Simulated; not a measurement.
# K2Au8Sn4, r2SCAN: a self-consistent calculation at fixed positions

Program: an electronic-structure code (development build), plane waves with its own PAW datasets. The cell is a slab in vacuum. It was generated, and needn't be a real material.

## Input

Lengths are in Å, energies in eV and positions fractional. Keys for the starting density, mixing and convergence are left out.

```yaml
crystal:
  lattice:
    - [7.33068, 0.0, 0.0]
    - [-2.028937, 7.032123, 0.0]
    - [0.0, 0.0, 22.26620448]
  atoms:
    - { symbol: K, position: [0.579999, 0.426598, 0.39810162] }
    - { symbol: K, position: [0.779493, 0.179174, 0.55294648] }
    - { symbol: Au, position: [0.411881, 0.905122, 0.60413277] }
    - { symbol: Au, position: [0.485277, 0.765109, 0.4645376] }
    - { symbol: Au, position: [0.312328, 0.435595, 0.53192199] }
    - { symbol: Au, position: [0.030158, 0.579723, 0.55386634] }
    - { symbol: Au, position: [0.922351, 0.859226, 0.47855413] }
    - { symbol: Au, position: [0.460493, 0.238396, 0.61825555] }
    - { symbol: Au, position: [0.361454, 0.954155, 0.39041181] }
    - { symbol: Au, position: [0.105719, 0.17201, 0.42176548] }
    - { symbol: Sn, position: [0.14645, 0.58185, 0.4553414] }
    - { symbol: Sn, position: [0.737277, 0.978102, 0.38174445] }
    - { symbol: Sn, position: [0.266593, 0.004335, 0.52026249] }
    - { symbol: Sn, position: [0.702774, 0.628669, 0.56707473] }
kpoints:
  mp_grid: { grid: [3, 3, 1], shift: [0.5, 0.5, 0.0] }
magnetization:
  spin_polarized: false
scf:
  occupations: { method: fermi_dirac }
  lower_state_search: "off"
hamiltonian:
  pseudopotentials: { kind: paw }
  xc: r2scan
efield:
  axis: 3
  dipole_correction: true
  amplitude: -0.207
basis:
  ecutwfc: 500
```

## Result

- Free energy: -132542.3216 eV per cell, -9467.3087 eV per atom (its zero depends on the PAW datasets)
- Energy extrapolated to zero smearing: -132542.2081 eV per cell
- Valence electrons: 226
- k-points at the start of the run: 5
- Spin: not polarised

Electrons near each atom are the smooth valence density's integral over a sphere (radii in Å: K 1.40, Au 1.40, Sn 1.40). The spheres may overlap, only waves up to 11 Å⁻¹ are summed, and the values aren't ionic charges.

| Atom | Electrons |
|---|---|
| K 1 | 7.83 |
| K 2 | 7.91 |
| Au 3 | 18.08 |
| Au 4 | 18.11 |
| Au 5 | 17.98 |
| Au 6 | 18.15 |
| Au 7 | 17.99 |
| Au 8 | 17.96 |
| Au 9 | 17.91 |
| Au 10 | 17.84 |
| Sn 11 | 12.63 |
| Sn 12 | 12.19 |
| Sn 13 | 12.43 |
| Sn 14 | 12.22 |

Long-wave Fourier components of the smooth valence density, as its integral over the cell times exp(-iG·r), in electrons:

| h k l | d, Å | Re | Im |
|---|---|---|---|
| 0 0 1 | 22.266 | -198 | -1.39 |
| 0 0 2 | 11.133 | 128 | 1.32 |
| 0 0 3 | 7.422 | -47.0 | 0.71 |
| 1 0 0 | 7.043 | -24.3 | -36.6 |
| 0 1 0 | 7.032 | 23.6 | 20.1 |
| 1 0 1 | 6.715 | 16.8 | 21.4 |
| 1 0 -1 | 6.715 | 12.8 | 45.6 |
| 0 1 1 | 6.706 | -10.2 | -38.7 |
| 0 1 -1 | 6.706 | -20.7 | -4.98 |
| 1 0 2 | 5.952 | 6.96 | -7.24 |
| 1 0 -2 | 5.952 | 8.96 | -43.3 |
| 0 1 2 | 5.945 | -11.4 | 53.0 |
| 0 1 -2 | 5.945 | 3.43 | -1.88 |
| 1 -1 0 | 5.854 | -6.39 | -3.88 |

This state isn't known to be the ground state.
